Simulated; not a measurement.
# As2Sb2O8, PBE: a self-consistent calculation at fixed positions

Program: an electronic-structure code (development build), plane waves with its own PAW datasets. The cell is disordered. It was generated, and needn't be a real material.

## Input

Lengths are in Å, energies in eV and positions fractional. Keys for the starting density, mixing and convergence are left out.

```yaml
crystal:
  lattice:
    - [5.924097, 0.511628, -1.138449]
    - [0.087075, 5.299158, 0.212813]
    - [-0.718671, -0.362554, 6.341206]
  atoms:
    - { symbol: As, position: [0.240483, 0.549661, 0.785365] }
    - { symbol: As, position: [0.869878, 0.218896, 0.442858] }
    - { symbol: Sb, position: [0.787222, 0.534622, 0.015245] }
    - { symbol: Sb, position: [0.461415, 0.053223, 0.047906] }
    - { symbol: O, position: [0.900227, 0.697977, 0.448044] }
    - { symbol: O, position: [0.921213, 0.03136, 0.090884] }
    - { symbol: O, position: [0.214009, 0.342273, 0.269872] }
    - { symbol: O, position: [0.55062, 0.579555, 0.316172] }
    - { symbol: O, position: [0.647459, 0.165484, 0.720401] }
    - { symbol: O, position: [0.021925, 0.979138, 0.801985] }
    - { symbol: O, position: [0.628928, 0.777708, 0.621621] }
    - { symbol: O, position: [0.199544, 0.734687, 0.175625] }
kpoints:
  mp_grid: { grid: [3, 4, 3], shift: [0.0, 0.5, 0.5] }
magnetization:
  spin_polarized: false
scf:
  occupations: { method: fermi_dirac, width: 0.1072 }
  lower_state_search: "off"
hamiltonian:
  pseudopotentials: { kind: paw }
  xc: pbe
basis:
  ecutwfc: 420
```

## Result

- Free energy: -27189.6333 eV per cell, -2265.8028 eV per atom (its zero depends on the PAW datasets)
- Energy extrapolated to zero smearing: -27189.4325 eV per cell
- Valence electrons: 108
- k-points at the start of the run: 18
- Spin: not polarised

Electrons near each atom are the smooth valence density's integral over a sphere (radii in Å: As 1.40, Sb 1.40, O 0.95). The spheres may overlap, only waves up to 11 Å⁻¹ are summed, and the values aren't ionic charges.

| Atom | Electrons |
|---|---|
| As 1 | 13.37 |
| As 2 | 13.29 |
| Sb 3 | 12.60 |
| Sb 4 | 12.63 |
| O 5 | 5.25 |
| O 6 | 5.27 |
| O 7 | 5.24 |
| O 8 | 5.21 |
| O 9 | 5.26 |
| O 10 | 5.25 |
| O 11 | 5.16 |
| O 12 | 5.21 |

Long-wave Fourier components of the smooth valence density, as its integral over the cell times exp(-iG·r), in electrons:

| h k l | d, Å | Re | Im |
|---|---|---|---|
| 0 0 1 | 6.095 | 10.9 | -2.50 |
| 1 0 0 | 5.748 | 5.85 | 10.1 |
| 0 1 0 | 5.281 | -5.57 | -1.01 |
| 1 0 -1 | 5.000 | -12.0 | -7.63 |
| 1 1 0 | 4.080 | 4.23 | 2.87 |
| 0 1 1 | 4.011 | -1.71 | 3.61 |
| 0 1 -1 | 3.972 | 7.35 | 4.70 |
| 1 1 -1 | 3.768 | 4.67 | -1.49 |
| 1 -1 0 | 3.723 | -7.78 | 7.49 |
| 1 0 1 | 3.667 | -4.19 | -10.5 |
| 1 -1 -1 | 3.507 | 1.49 | -14.7 |
| 1 1 1 | 3.107 | -20.4 | 3.90 |
| 1 0 -2 | 3.107 | 1.79 | 16.6 |
| 0 0 2 | 3.047 | 2.61 | 0.39 |

This state isn't known to be the ground state.
